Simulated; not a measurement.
# IRb2Br6, r2SCAN: a self-consistent calculation at fixed positions

Program: an electronic-structure code (development build), plane waves with its own PAW datasets. The cell is a known structure type with other elements put in, at an estimated volume. It was generated, and needn't be a real material.

## Input

Lengths are in Å, energies in eV and positions fractional. Keys for the starting density, mixing and convergence are left out.

```yaml
crystal:
  lattice:
    - [0.0, 5.369962, 5.369962]
    - [5.369962, 0.0, 5.369962]
    - [5.369962, 5.369962, 0.0]
  atoms:
    - { symbol: I, position: [0.0, 0.0, 0.0] }
    - { symbol: Rb, position: [0.25, 0.25, 0.25] }
    - { symbol: Rb, position: [0.75, 0.75, 0.75] }
    - { symbol: Br, position: [0.76, 0.24, 0.24] }
    - { symbol: Br, position: [0.24, 0.76, 0.24] }
    - { symbol: Br, position: [0.24, 0.76, 0.76] }
    - { symbol: Br, position: [0.76, 0.24, 0.76] }
    - { symbol: Br, position: [0.24, 0.24, 0.76] }
    - { symbol: Br, position: [0.76, 0.76, 0.24] }
kpoints:
  mp_grid: { grid: [3, 3, 3], shift: [0.0, 0.0, 0.0] }
magnetization:
  spin_polarized: false
scf:
  occupations: { method: gaussian, width: 0.011 }
  lower_state_search: "off"
hamiltonian:
  pseudopotentials: { kind: paw }
  xc: r2scan
basis:
  ecutwfc: 500
```

## Result

- Free energy: -30847.5136 eV per cell, -3427.5015 eV per atom (its zero depends on the PAW datasets)
- Energy extrapolated to zero smearing: -30847.5122 eV per cell
- Valence electrons: 77
- k-points at the start of the run: 4
- Spin: not polarised

Electrons near each atom are the smooth valence density's integral over a sphere (radii in Å: I 1.40, Rb 1.40, Br 1.40). The spheres may overlap, only waves up to 11 Å⁻¹ are summed, and the values aren't ionic charges.

| Atom | Electrons |
|---|---|
| I 1 | 15.12 |
| Rb 2 | 7.43 |
| Rb 3 | 7.43 |
| Br 4 | 6.11 |
| Br 5 | 6.11 |
| Br 6 | 6.11 |
| Br 7 | 6.11 |
| Br 8 | 6.11 |
| Br 9 | 6.11 |

Long-wave Fourier components of the smooth valence density, as its integral over the cell times exp(-iG·r), in electrons:

| h k l | d, Å | Re | Im |
|---|---|---|---|
| 0 0 1 | 6.201 | 16.6 | 0.00 |
| 0 1 0 | 6.201 | 16.6 | 0.00 |
| 1 0 0 | 6.201 | 16.6 | 0.00 |
| 1 1 1 | 6.201 | 16.6 | 0.00 |
| 0 1 1 | 5.370 | 11.3 | 0.00 |
| 1 0 1 | 5.370 | 11.3 | 0.00 |
| 1 1 0 | 5.370 | 11.3 | 0.00 |
| 0 1 -1 | 3.797 | 14.3 | 0.00 |
| 1 0 -1 | 3.797 | 14.3 | 0.00 |
| 1 1 2 | 3.797 | 14.3 | 0.00 |
| 1 2 1 | 3.797 | 14.3 | 0.00 |
| 1 -1 0 | 3.797 | 14.3 | 0.00 |
| 2 1 1 | 3.797 | 14.3 | 0.00 |
| 0 1 2 | 3.238 | 10.1 | 0.00 |

This state isn't known to be the ground state.
